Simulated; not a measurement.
# O6V4, r2SCAN: a self-consistent calculation at fixed positions

Program: an electronic-structure code (development build), plane waves with its own PAW datasets. The cell is strained, with displaced atoms. It was generated, and needn't be a real material.

## Input

Lengths are in Å, energies in eV and positions fractional. Keys for the starting density, mixing and convergence are left out.

```yaml
crystal:
  lattice:
    - [4.25504025, 2.45347977, 0.01014746]
    - [4.25002062, -2.44484946, 0.06243869]
    - [5.47073316, 0.0541702, -4.57162542]
  atoms:
    - { symbol: O, position: [0.1930868, 0.499015, 0.25197795] }
    - { symbol: O, position: [0.49515129, 0.81634865, 0.24929579] }
    - { symbol: O, position: [0.81330651, 0.49448769, 0.7576746] }
    - { symbol: O, position: [0.49423126, 0.19006845, 0.75020369] }
    - { symbol: O, position: [0.19748552, 0.80663289, 0.749876] }
    - { symbol: O, position: [0.82232891, 0.18365844, 0.25136227] }
    - { symbol: V, position: [0.76921233, 0.77878964, 0.95109188] }
    - { symbol: V, position: [0.23055364, 0.228984, 0.54450767] }
    - { symbol: V, position: [0.2334247, 0.22982784, 0.04003134] }
    - { symbol: V, position: [0.77408886, 0.76829368, 0.45148197] }
kpoints:
  mp_grid: { grid: [5, 5, 4], shift: [0.0, 0.0, 0.0] }
magnetization:
  spin_polarized: false
scf:
  occupations: { method: fermi_dirac }
  lower_state_search: "off"
hamiltonian:
  pseudopotentials: { kind: paw }
  xc: r2scan
basis:
  ecutwfc: 500
```

## Result

- Free energy: -15077.8225 eV per cell, -1507.7822 eV per atom (its zero depends on the PAW datasets)
- Energy extrapolated to zero smearing: -15077.7242 eV per cell
- Valence electrons: 88
- k-points at the start of the run: 51
- Spin: not polarised

Electrons near each atom are the smooth valence density's integral over a sphere (radii in Å: O 0.95, V 1.40). The spheres may overlap, only waves up to 11 Å⁻¹ are summed, and the values aren't ionic charges.

| Atom | Electrons |
|---|---|
| O 1 | 5.85 |
| O 2 | 5.84 |
| O 3 | 5.78 |
| O 4 | 5.87 |
| O 5 | 6.26 |
| O 6 | 6.33 |
| V 7 | 14.55 |
| V 8 | 14.57 |
| V 9 | 14.95 |
| V 10 | 14.40 |

Long-wave Fourier components of the smooth valence density, as the integral over the cell of the density times exp(-iG·r), in electrons:

| h k l | d, Å | Re | Im |
|---|---|---|---|
| 0 0 1 | 4.617 | 0.25 | 0.33 |
| 1 1 1 | 4.120 | -0.05 | -0.13 |
| 1 0 1 | 4.053 | -0.45 | -0.19 |
| 0 1 1 | 4.003 | 0.94 | -0.36 |
| 0 1 0 | 3.688 | 2.89 | -0.22 |
| 1 0 0 | 3.633 | 2.23 | -0.67 |
| 1 1 2 | 3.540 | -37.4 | -0.47 |
| 1 1 0 | 2.755 | -28.1 | 0.31 |
| 1 0 2 | 2.675 | -11.5 | 0.40 |
| 0 1 2 | 2.625 | -10.6 | -0.74 |
| 2 1 2 | 2.454 | -6.52 | 0.62 |
| 1 -1 0 | 2.449 | 16.8 | 0.42 |
| 1 2 2 | 2.448 | -6.53 | 0.24 |
| 0 1 -1 | 2.367 | 0.02 | 0.04 |

This state isn't known to be the ground state.
